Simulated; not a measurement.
# TbCl6LiRb2, PBE: a self-consistent calculation at fixed positions

Program: an electronic-structure code (development build), plane waves with its own PAW datasets. The cell is a known structure type with other elements put in, at an estimated volume. It was generated, and needn't be a real material.

## Input

Lengths are in Å, energies in eV and positions fractional. Keys for the starting density, mixing and convergence are left out.

```yaml
crystal:
  lattice:
    - [0.0, 7.34968198, 0.0]
    - [7.34968198, 0.0, 0.0]
    - [3.67484099, 3.67484099, -5.2657294]
  atoms:
    - { symbol: Tb, position: [0.0, 0.0, 0.0] }
    - { symbol: Cl, position: [0.2501, 0.2501, 0.4998] }
    - { symbol: Cl, position: [0.7499, 0.7499, 0.5002] }
    - { symbol: Li, position: [0.5, 0.5, 0.0] }
    - { symbol: Cl, position: [0.2507, 0.2507, 0.0] }
    - { symbol: Cl, position: [0.2507, 0.7493, 0.0] }
    - { symbol: Cl, position: [0.7493, 0.7493, 0.0] }
    - { symbol: Cl, position: [0.7493, 0.2507, 0.0] }
    - { symbol: Rb, position: [0.75, 0.25, 0.5] }
    - { symbol: Rb, position: [0.25, 0.75, 0.5] }
kpoints:
  mp_grid: { grid: [3, 3, 4], shift: [0.5, 0.5, 0.5] }
magnetization:
  spin_polarized: true
scf:
  occupations: { method: methfessel_paxton, width: 0.1844 }
hamiltonian:
  pseudopotentials: { kind: paw }
  xc: pbe
basis:
  ecutwfc: 420
```

## Result

- Free energy: -23181.0423 eV per cell, -2318.1042 eV per atom (its zero depends on the PAW datasets)
- Energy extrapolated to zero smearing: -23181.0485 eV per cell
- Valence electrons: 82
- k-points at the start of the run: 18 (the crystal's symmetry wasn't imposed)
- Spin: collinear
- Total spin moment of the cell: about 6.0 μB

Electrons near each atom are the smooth valence density's integral over a sphere (radii in Å: Tb 1.40, Cl 1.28, Li 1.40, Rb 1.40). The spheres may overlap, only waves up to 11 Å⁻¹ are summed, and the values aren't ionic charges. The spin moments are the program's own, from other spheres that don't overlap.

| Atom | Electrons | Spin moment, μB |
|---|---|---|
| Tb 1 | 16.76 | 5.86 |
| Cl 2 | 6.25 | 0.01 |
| Cl 3 | 6.25 | 0.01 |
| Li 4 | 2.54 | 0.00 |
| Cl 5 | 6.25 | 0.01 |
| Cl 6 | 6.25 | 0.01 |
| Cl 7 | 6.25 | 0.01 |
| Cl 8 | 6.25 | 0.01 |
| Rb 9 | 7.42 | 0.00 |
| Rb 10 | 7.42 | 0.00 |

Long-wave Fourier components of the smooth valence density, as its integral over the cell times exp(-iG·r), in electrons:

| h k l | d, Å | Re | Im |
|---|---|---|---|
| 0 1 0 | 6.027 | 13.6 | 0.00 |
| 0 1 1 | 6.027 | 13.6 | 0.00 |
| 1 0 0 | 6.027 | 13.6 | 0.00 |
| 1 0 1 | 6.027 | 13.6 | 0.00 |
| 0 0 1 | 5.266 | 15.9 | 0.00 |
| 1 1 1 | 5.197 | 15.9 | 0.00 |
| 1 -1 0 | 5.197 | 15.9 | 0.00 |
| 1 1 0 | 3.699 | 16.5 | 0.00 |
| 1 1 2 | 3.699 | 16.5 | 0.00 |
| 1 -1 1 | 3.699 | 16.5 | 0.00 |
| 1 -1 -1 | 3.699 | 16.5 | 0.00 |
| 0 2 1 | 3.675 | 16.4 | 0.00 |
| 2 0 1 | 3.675 | 16.4 | 0.00 |
| 0 1 2 | 3.168 | 10.1 | 0.00 |

This state isn't known to be the ground state. An open f shell has many self-consistent states, and a run often ends in a higher one.
